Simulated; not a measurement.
# BaSnAg2Se4, a composed functional: a self-consistent calculation at fixed positions

Program: an electronic-structure code (development build), plane waves with its own PAW datasets. The cell is strained, with displaced atoms. It was generated, and needn't be a real material.

## Input

Lengths are in Å, energies in eV and positions fractional. Keys for the starting density, mixing and convergence are left out.

```yaml
crystal:
  lattice:
    - [-3.593396, 3.802089, 4.216716]
    - [3.60721, -3.787645, 4.215513]
    - [3.617309, 3.810333, -4.203724]
  atoms:
    - { symbol: Ba, position: [0.995569, 0.002953, 0.986693] }
    - { symbol: Sn, position: [0.486951, 0.482979, 0.999017] }
    - { symbol: Ag, position: [0.734055, 0.151112, 0.510525] }
    - { symbol: Ag, position: [0.276461, 0.820251, 0.567778] }
    - { symbol: Se, position: [0.560026, 0.539898, 0.379829] }
    - { symbol: Se, position: [0.142191, 0.110883, 0.577963] }
    - { symbol: Se, position: [0.548884, 0.968261, 0.105652] }
    - { symbol: Se, position: [0.861485, 0.43895, 0.977229] }
kpoints:
  mp_grid: { grid: [2, 2, 2], shift: [0, 0, 0] }
magnetization:
  spin_polarized: false
scf:
  occupations: { method: fermi_dirac }
hamiltonian:
  pseudopotentials: { kind: paw }
  xc:
    exchange: pbe
    correlation: pbe
    exx: { coeff: 0.378, omega: 0.12 }
basis:
  ecutwfc: 420
```

## Result

The hybrid ran on the mesh above. Its free energy and density were then corrected to a 3×4×4 mesh, by adding the change that a PBE run showed between the two meshes.

- Free energy: -49068.1766 eV per cell, -6133.5221 eV per atom (its zero depends on the PAW datasets)
- Valence electrons: 126
- k-points at the start of the run: 8
- Spin: not polarised

Electrons near each atom are the smooth valence density's integral over a sphere (radii in Å: Ba 1.40, Sn 1.40, Ag 1.40, Se 1.40). The spheres may overlap, only waves up to 11 Å⁻¹ are summed, and the values aren't ionic charges.

| Atom | Electrons |
|---|---|
| Ba 1 | 7.29 |
| Sn 2 | 12.29 |
| Ag 3 | 18.40 |
| Ag 4 | 18.04 |
| Se 5 | 15.19 |
| Se 6 | 15.23 |
| Se 7 | 15.31 |
| Se 8 | 15.06 |

Long-wave Fourier components of the smooth valence density, as its integral over the cell times exp(-iG·r), in electrons:

| h k l | d, Å | Re | Im |
|---|---|---|---|
| 1 0 0 | 5.660 | -17.8 | 8.81 |
| 0 1 -1 | 5.641 | -26.4 | -7.33 |
| 0 1 0 | 5.495 | 10.1 | -7.92 |
| 1 0 -1 | 5.477 | -15.8 | -4.37 |
| 0 0 1 | 5.257 | -11.2 | -1.22 |
| 1 -1 0 | 5.224 | -9.35 | -0.55 |
| 1 1 -1 | 4.216 | -35.5 | -0.80 |
| 1 -1 1 | 3.806 | 6.22 | -5.08 |
| 1 -1 -1 | 3.612 | -5.57 | 2.38 |
| 1 1 0 | 3.296 | 27.7 | -25.3 |
| 1 1 -2 | 3.281 | 27.0 | -22.4 |
| 0 2 -1 | 3.281 | 32.2 | 45.1 |
| 2 0 -1 | 3.281 | 46.2 | 40.8 |
| 1 0 1 | 3.139 | 11.1 | 31.5 |

This state isn't known to be the ground state.
